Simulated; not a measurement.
# Ag2K2F7, a composed functional: a self-consistent calculation at fixed positions

Program: an electronic-structure code (development build), plane waves with its own PAW datasets. The cell is a crystal's, with a point defect. It was generated, and needn't be a real material.

## Input

Lengths are in Å, energies in eV and positions fractional. Keys for the starting density, mixing and convergence are left out.

```yaml
crystal:
  lattice:
    - [0.024708, 5.967862, 0.03101]
    - [5.856589, 0.024708, -0.003679]
    - [2.944283, 2.965649, -5.790906]
  atoms:
    - { symbol: Ag, position: [0.501312, 0.997201, 0.002751] }
    - { symbol: Ag, position: [0.014462, 0.495159, 0.000181] }
    - { symbol: K, position: [0.264073, 0.246185, 0.493005] }
    - { symbol: K, position: [0.765291, 0.73999, 0.496712] }
    - { symbol: F, position: [0.773803, 0.294043, 0.771132] }
    - { symbol: F, position: [0.281, 0.421415, 0.791875] }
    - { symbol: F, position: [0.448133, 0.976105, 0.790272] }
    - { symbol: F, position: [0.963364, 0.770216, 0.765003] }
    - { symbol: F, position: [0.222606, 0.738742, 0.220286] }
    - { symbol: F, position: [0.066769, 0.220673, 0.228787] }
    - { symbol: F, position: [0.554763, 0.038771, 0.234459] }
kpoints:
  mp_grid: { grid: [4, 4, 3], shift: [0.5, 0.5, 0.0] }
magnetization:
  spin_polarized: false
scf:
  occupations: { method: fermi_dirac }
  lower_state_search: "off"
hamiltonian:
  pseudopotentials: { kind: paw }
  xc: { exchange: { pbe: 0.49, b88: 0.51 }, correlation: lda }
basis:
  ecutwfc: 420
```

## Result

- Free energy: -24155.2083 eV per cell, -2195.9280 eV per atom (its zero depends on the PAW datasets)
- Energy extrapolated to zero smearing: -24155.1325 eV per cell
- Valence electrons: 105
- k-points at the start of the run: 24
- Spin: not polarised

Electrons near each atom are the smooth valence density's integral over a sphere (radii in Å: Ag 1.40, K 1.40, F 0.96). The spheres may overlap, only waves up to 11 Å⁻¹ are summed, and the values aren't ionic charges.

| Atom | Electrons |
|---|---|
| Ag 1 | 19.10 |
| Ag 2 | 18.54 |
| K 3 | 7.83 |
| K 4 | 7.84 |
| F 5 | 6.68 |
| F 6 | 6.73 |
| F 7 | 6.82 |
| F 8 | 6.72 |
| F 9 | 6.73 |
| F 10 | 6.74 |
| F 11 | 6.71 |

Long-wave Fourier components of the smooth valence density, as its integral over the cell times exp(-iG·r), in electrons:

| h k l | d, Å | Re | Im |
|---|---|---|---|
| 0 0 1 | 5.804 | 26.1 | 5.65 |
| 1 0 0 | 5.330 | 1.06 | -8.90 |
| 1 0 1 | 5.285 | -7.46 | -4.39 |
| 0 1 1 | 5.231 | 0.85 | -8.51 |
| 0 1 0 | 5.226 | 6.50 | -3.69 |
| 1 1 1 | 4.197 | -25.5 | 0.29 |
| 1 -1 0 | 4.162 | -32.0 | 2.77 |
| 1 1 0 | 3.412 | -41.0 | 6.57 |
| 1 -1 -1 | 3.396 | -47.8 | 1.85 |
| 1 1 2 | 3.391 | -38.1 | -6.76 |
| 1 -1 1 | 3.369 | -32.4 | 6.82 |
| 1 0 -1 | 3.262 | 5.22 | -2.74 |
| 1 0 2 | 3.231 | -1.26 | 2.08 |
| 0 1 2 | 3.230 | -4.34 | 1.07 |

This state isn't known to be the ground state.
